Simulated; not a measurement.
# Cd2Mo2O8, PBE: a self-consistent calculation at fixed positions

Program: an electronic-structure code (development build), plane waves with its own PAW datasets. The cell is a known structure type with other elements put in, at an estimated volume. It was generated, and needn't be a real material.

## Input

Lengths are in Å, energies in eV and positions fractional. Keys for the starting density, mixing and convergence are left out.

```yaml
crystal:
  lattice:
    - [4.959821, 0.0, 0.0]
    - [0.0, 5.77443, 0.0]
    - [-0.130862, 0.0, 4.997441]
  atoms:
    - { symbol: Cd, position: [0.5, 0.6979, 0.25] }
    - { symbol: Cd, position: [0.5, 0.3021, 0.75] }
    - { symbol: Mo, position: [0.0, 0.1784, 0.25] }
    - { symbol: Mo, position: [0.0, 0.8216, 0.75] }
    - { symbol: O, position: [0.203, 0.096, 0.952] }
    - { symbol: O, position: [0.797, 0.096, 0.548] }
    - { symbol: O, position: [0.797, 0.904, 0.048] }
    - { symbol: O, position: [0.203, 0.904, 0.452] }
    - { symbol: O, position: [0.241, 0.371, 0.382] }
    - { symbol: O, position: [0.759, 0.371, 0.118] }
    - { symbol: O, position: [0.759, 0.629, 0.618] }
    - { symbol: O, position: [0.241, 0.629, 0.882] }
kpoints:
  mp_grid: { grid: [4, 3, 4], shift: [0.5, 0.5, 0.0] }
magnetization:
  spin_polarized: false
scf:
  occupations: { method: fermi_dirac, width: 0.0384 }
  lower_state_search: "off"
hamiltonian:
  pseudopotentials: { kind: paw }
  xc: pbe
basis:
  ecutwfc: 420
```

## Result

- Free energy: -30960.8479 eV per cell, -2580.0707 eV per atom (its zero depends on the PAW datasets)
- Energy extrapolated to zero smearing: -30960.8479 eV per cell
- Valence electrons: 116
- k-points at the start of the run: 16
- Spin: not polarised

Electrons near each atom are the smooth valence density's integral over a sphere (radii in Å: Cd 1.40, Mo 1.40, O 0.95). The spheres may overlap, only waves up to 11 Å⁻¹ are summed, and the values aren't ionic charges.

| Atom | Electrons |
|---|---|
| Cd 1 | 18.76 |
| Cd 2 | 18.76 |
| Mo 3 | 14.24 |
| Mo 4 | 14.24 |
| O 5 | 5.78 |
| O 6 | 5.78 |
| O 7 | 5.78 |
| O 8 | 5.78 |
| O 9 | 5.77 |
| O 10 | 5.77 |
| O 11 | 5.77 |
| O 12 | 5.77 |

Long-wave Fourier components of the smooth valence density, as the integral over the cell of the density times exp(-iG·r), in electrons:

| h k l | d, Å | Re | Im |
|---|---|---|---|
| 0 1 0 | 5.774 | 1.65 | 0.00 |
| 1 0 0 | 4.958 | -4.80 | 0.00 |
| 0 1 1 | 3.779 | 6.04 | 0.00 |
| 0 1 -1 | 3.779 | -6.04 | 0.00 |
| 1 1 0 | 3.762 | 21.6 | 0.00 |
| 1 -1 0 | 3.762 | 21.6 | 0.00 |
| 1 1 -1 | 3.034 | 39.1 | 0.00 |
| 1 -1 -1 | 3.034 | -39.1 | 0.00 |
| 1 1 1 | 2.977 | -38.1 | 0.00 |
| 1 -1 1 | 2.977 | 38.1 | 0.00 |
| 0 2 0 | 2.887 | -24.5 | 0.00 |
| 0 2 1 | 2.500 | -9.05 | 0.00 |
| 0 2 -1 | 2.500 | 9.05 | 0.00 |
| 0 0 2 | 2.499 | -21.4 | 0.00 |

This state isn't known to be the ground state.
